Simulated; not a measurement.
# NaBiCs2Cl6, r2SCAN: a self-consistent calculation at fixed positions

Program: an electronic-structure code (development build), plane waves with its own PAW datasets. The cell is strained, with displaced atoms. It was generated, and needn't be a real material.

## Input

Lengths are in Å, energies in eV and positions fractional. Keys for the starting density, mixing and convergence are left out.

```yaml
crystal:
  lattice:
    - [-0.001558, 5.355884, 5.349528]
    - [5.357822, -0.005576, 5.353546]
    - [5.351585, 5.353665, 0.000661]
  atoms:
    - { symbol: Na, position: [0.029261, 0.946028, 0.00587] }
    - { symbol: Bi, position: [0.515699, 0.513235, 0.50303] }
    - { symbol: Cs, position: [0.245934, 0.238869, 0.253223] }
    - { symbol: Cs, position: [0.747132, 0.746332, 0.81139] }
    - { symbol: Cl, position: [0.747387, 0.258671, 0.239377] }
    - { symbol: Cl, position: [0.272306, 0.73161, 0.277665] }
    - { symbol: Cl, position: [0.239892, 0.759475, 0.767306] }
    - { symbol: Cl, position: [0.772131, 0.249385, 0.72571] }
    - { symbol: Cl, position: [0.267153, 0.256762, 0.72344] }
    - { symbol: Cl, position: [0.769853, 0.71907, 0.264156] }
kpoints:
  mp_grid: { grid: [3, 3, 3], shift: [0.0, 0.0, 0.0] }
magnetization:
  spin_polarized: false
scf:
  occupations: { method: fermi_dirac, width: 0.0176 }
  lower_state_search: "off"
hamiltonian:
  pseudopotentials: { kind: paw }
  xc: r2scan
basis:
  ecutwfc: 500
```

## Result

- Free energy: -31790.3919 eV per cell, -3179.0392 eV per atom (its zero depends on the PAW datasets)
- Energy extrapolated to zero smearing: -31790.3919 eV per cell
- Valence electrons: 84
- k-points at the start of the run: 14
- Spin: not polarised

Electrons near each atom are the smooth valence density's integral over a sphere (radii in Å: Na 1.40, Bi 1.40, Cs 1.40, Cl 1.28). The spheres may overlap, only waves up to 11 Å⁻¹ are summed, and the values aren't ionic charges.

| Atom | Electrons |
|---|---|
| Na 1 | 8.43 |
| Bi 2 | 12.68 |
| Cs 3 | 6.67 |
| Cs 4 | 6.68 |
| Cl 5 | 6.21 |
| Cl 6 | 6.28 |
| Cl 7 | 6.28 |
| Cl 8 | 6.26 |
| Cl 9 | 6.23 |
| Cl 10 | 6.31 |

Long-wave Fourier components of the smooth valence density, as the integral over the cell of the density times exp(-iG·r), in electrons:

| h k l | d, Å | Re | Im |
|---|---|---|---|
| 0 1 0 | 6.189 | -6.42 | 3.43 |
| 1 0 0 | 6.183 | -3.88 | -0.30 |
| 1 1 1 | 6.181 | -7.07 | 3.75 |
| 0 0 1 | 6.180 | -4.33 | -0.52 |
| 1 0 1 | 5.358 | 19.1 | 0.12 |
| 0 1 1 | 5.356 | 18.7 | 5.81 |
| 1 1 0 | 5.351 | 18.6 | -2.36 |
| 1 -1 0 | 3.790 | 15.2 | -4.80 |
| 0 1 -1 | 3.787 | 15.8 | 2.89 |
| 1 2 1 | 3.787 | 14.9 | -0.33 |
| 2 1 1 | 3.785 | 15.8 | -1.04 |
| 1 1 2 | 3.785 | 15.2 | -2.37 |
| 1 0 -1 | 3.784 | 15.7 | -0.23 |
| 1 -1 1 | 3.232 | -2.24 | -3.74 |

This state isn't known to be the ground state.
